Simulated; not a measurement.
# Cr2Y2S2O2, PBE +U: a self-consistent calculation at fixed positions

Program: an electronic-structure code (development build), plane waves with its own PAW datasets. The cell is a known structure type with other elements put in, at an estimated volume. It was generated, and needn't be a real material.

## Input

Lengths are in Å, energies in eV and positions fractional. Keys for the starting density, mixing and convergence are left out.

```yaml
crystal:
  lattice:
    - [1.887163, 3.268662, 0.0]
    - [-1.887163, 3.268662, 0.0]
    - [0.0, 0.0, 11.416838]
  atoms:
    - { symbol: Cr, position: [0.0, 0.0, 0.44016], spin: 3.0 }
    - { symbol: Cr, position: [0.0, 0.0, 0.94016], spin: -3.0 }
    - { symbol: "Y", position: [0.33333, 0.33334, 0.70707], spin: 0.0 }
    - { symbol: "Y", position: [0.66667, 0.66666, 0.20707], spin: 0.0 }
    - { symbol: S, position: [0.66667, 0.66666, 0.52821], spin: 0.0 }
    - { symbol: S, position: [0.33333, 0.33334, 0.02821], spin: 0.0 }
    - { symbol: O, position: [0.0, 0.0, 0.2756], spin: 0.0 }
    - { symbol: O, position: [0.0, 0.0, 0.7756], spin: 0.0 }
kpoints:
  mp_grid: { grid: [6, 6, 2], shift: [0.0, 0.0, 0.5] }
magnetization:
  spin_polarized: true
scf:
  occupations: { method: methfessel_paxton, width: 0.2682 }
hamiltonian:
  pseudopotentials: { kind: paw }
  xc: pbe
  hubbard:
    projectors: all-electron-ortho-atomic
    sites:
      - { species: Cr, l: d, u_eff: 2.28 }
      - { species: O, l: p, u_eff: 0.0 }
    v: [{ species: [Cr, O], l: [d, p], v: 0.33, r_cut: 2.255 }]
basis:
  ecutwfc: 420
```

## Result

- Free energy: -17398.0964 eV per cell, -2174.7621 eV per atom (its zero depends on the PAW datasets)
- Energy extrapolated to zero smearing: -17398.1069 eV per cell
- Valence electrons: 74
- k-points at the start of the run: 10
- Spin: collinear
- Total spin moment of the cell: about 0.0 μB

Electrons near each atom are the smooth valence density's integral over a sphere (radii in Å: Cr 1.40, Y 1.40, S 1.32, O 0.95). The spheres may overlap, only waves up to 11 Å⁻¹ are summed, and the values aren't ionic charges. The spin moments are the program's own, from other spheres that don't overlap.

| Atom | Electrons | Spin moment, μB |
|---|---|---|
| Cr 1 | 13.61 | 3.02 |
| Cr 2 | 13.61 | -3.02 |
| Y 3 | 8.84 | 0.00 |
| Y 4 | 8.84 | 0.00 |
| S 5 | 5.54 | 0.03 |
| S 6 | 5.54 | -0.03 |
| O 7 | 5.74 | -0.01 |
| O 8 | 5.74 | 0.01 |

Long-wave Fourier components of the smooth valence density, as its integral over the cell times exp(-iG·r), in electrons:

| h k l | d, Å | Re | Im |
|---|---|---|---|
| 0 0 2 | 5.708 | 1.95 | 8.18 |
| 1 1 0 | 3.269 | 20.7 | 0.00 |
| 0 1 0 | 3.269 | 20.7 | 0.00 |
| 1 0 0 | 3.269 | 20.7 | 0.00 |
| 1 1 1 | 3.142 | -8.28 | 2.37 |
| 1 1 -1 | 3.142 | 8.28 | 2.37 |
| 0 1 1 | 3.142 | 8.28 | -2.37 |
| 0 1 -1 | 3.142 | -8.28 | -2.37 |
| 1 0 1 | 3.142 | 8.28 | -2.37 |
| 1 0 -1 | 3.142 | -8.28 | -2.37 |
| 0 0 4 | 2.854 | 16.6 | 18.8 |
| 0 1 2 | 2.837 | 6.95 | 18.6 |
| 0 1 -2 | 2.837 | 6.95 | -18.6 |
| 1 1 2 | 2.837 | 6.95 | 18.6 |

This state isn't known to be the ground state.
